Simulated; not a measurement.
# TiN2Ru2, PBE with spin-orbit coupling: a self-consistent calculation at fixed positions

Program: an electronic-structure code (development build), plane waves with its own PAW datasets. The cell is a known structure type with other elements put in, at an estimated volume. It was generated, and needn't be a real material.

## Input

Lengths are in Å, energies in eV and positions fractional. Keys for the starting density, mixing and convergence are left out.

```yaml
crystal:
  lattice:
    - [3.53428934, 3.53428934, 0.0]
    - [3.53428934, -3.53428934, 0.0]
    - [0.0, 0.0, -3.41441273]
  atoms:
    - { symbol: Ti, position: [0.0, 0.0, 0.0], spin: 1, spin_axis: [0.70711, 0.70711, 0.0] }
    - { symbol: "N", position: [0.25, 0.75, 0.0] }
    - { symbol: "N", position: [0.75, 0.25, 0.0] }
    - { symbol: Ru, position: [0.233, 0.233, 0.5], spin: 2, spin_axis: [0.70711, 0.70711, 0.0] }
    - { symbol: Ru, position: [0.767, 0.767, 0.5], spin: 2, spin_axis: [0.70711, 0.70711, 0.0] }
kpoints:
  mp_grid: { grid: [4, 4, 5], shift: [0.0, 0.0, 0.5] }
magnetization:
  noncollinear: true
  spin_orbit: true
scf:
  occupations: { method: fermi_dirac, width: 0.0879 }
hamiltonian:
  pseudopotentials: { kind: paw_fr }
  xc: pbe
basis:
  ecutwfc: 420
```

## Result

- Free energy: -15016.9799 eV per cell, -3003.3960 eV per atom (its zero depends on the PAW datasets)
- Energy extrapolated to zero smearing: -15016.8985 eV per cell
- Valence electrons: 54
- k-points at the start of the run: 30
- Spin: spinor wavefunctions
- Total spin moment of the cell: about (4.0, 0.1, 0.0) μB

Electrons near each atom are the smooth valence density's integral over a sphere (radii in Å: Ti 1.40, N 1.02, Ru 1.40). The spheres may overlap, only waves up to 11 Å⁻¹ are summed, and the values aren't ionic charges. The spin moments are the program's own, under a smooth weight round each atom that overlaps its neighbours', so an atom can show some of a neighbour's spin and they needn't add up to the total.

| Atom | Electrons | Spin moment (x, y, z), μB |
|---|---|---|
| Ti 1 | 12.78 | -0.07, 0.00, 0.00 |
| N 2 | 4.56 | 0.25, 0.01, 0.00 |
| N 3 | 4.56 | 0.25, 0.01, 0.00 |
| Ru 4 | 14.73 | 1.48, 0.04, 0.00 |
| Ru 5 | 14.73 | 1.48, 0.04, 0.00 |

Long-wave Fourier components of the smooth valence density, as its integral over the cell times exp(-iG·r), in electrons:

| h k l | d, Å | Re | Im |
|---|---|---|---|
| 0 1 0 | 4.998 | 12.6 | 0.00 |
| 1 0 0 | 4.998 | 12.6 | 0.00 |
| 1 1 0 | 3.534 | -5.45 | 0.00 |
| 1 -1 0 | 3.534 | 22.6 | 0.00 |
| 0 0 1 | 3.414 | -5.73 | 0.00 |
| 0 1 1 | 2.819 | 4.93 | 0.00 |
| 0 1 -1 | 2.819 | 4.93 | 0.00 |
| 1 0 1 | 2.819 | 4.93 | 0.00 |
| 1 0 -1 | 2.819 | 4.93 | 0.00 |
| 0 2 0 | 2.499 | -14.9 | 0.00 |
| 2 0 0 | 2.499 | -14.9 | 0.00 |
| 1 1 1 | 2.456 | 26.7 | 0.00 |
| 1 1 -1 | 2.456 | 26.7 | 0.00 |
| 1 -1 1 | 2.456 | -14.9 | 0.00 |

A later search on this cell and these settings reached a state 2.2 meV per atom lower, so the state above isn't the ground state.
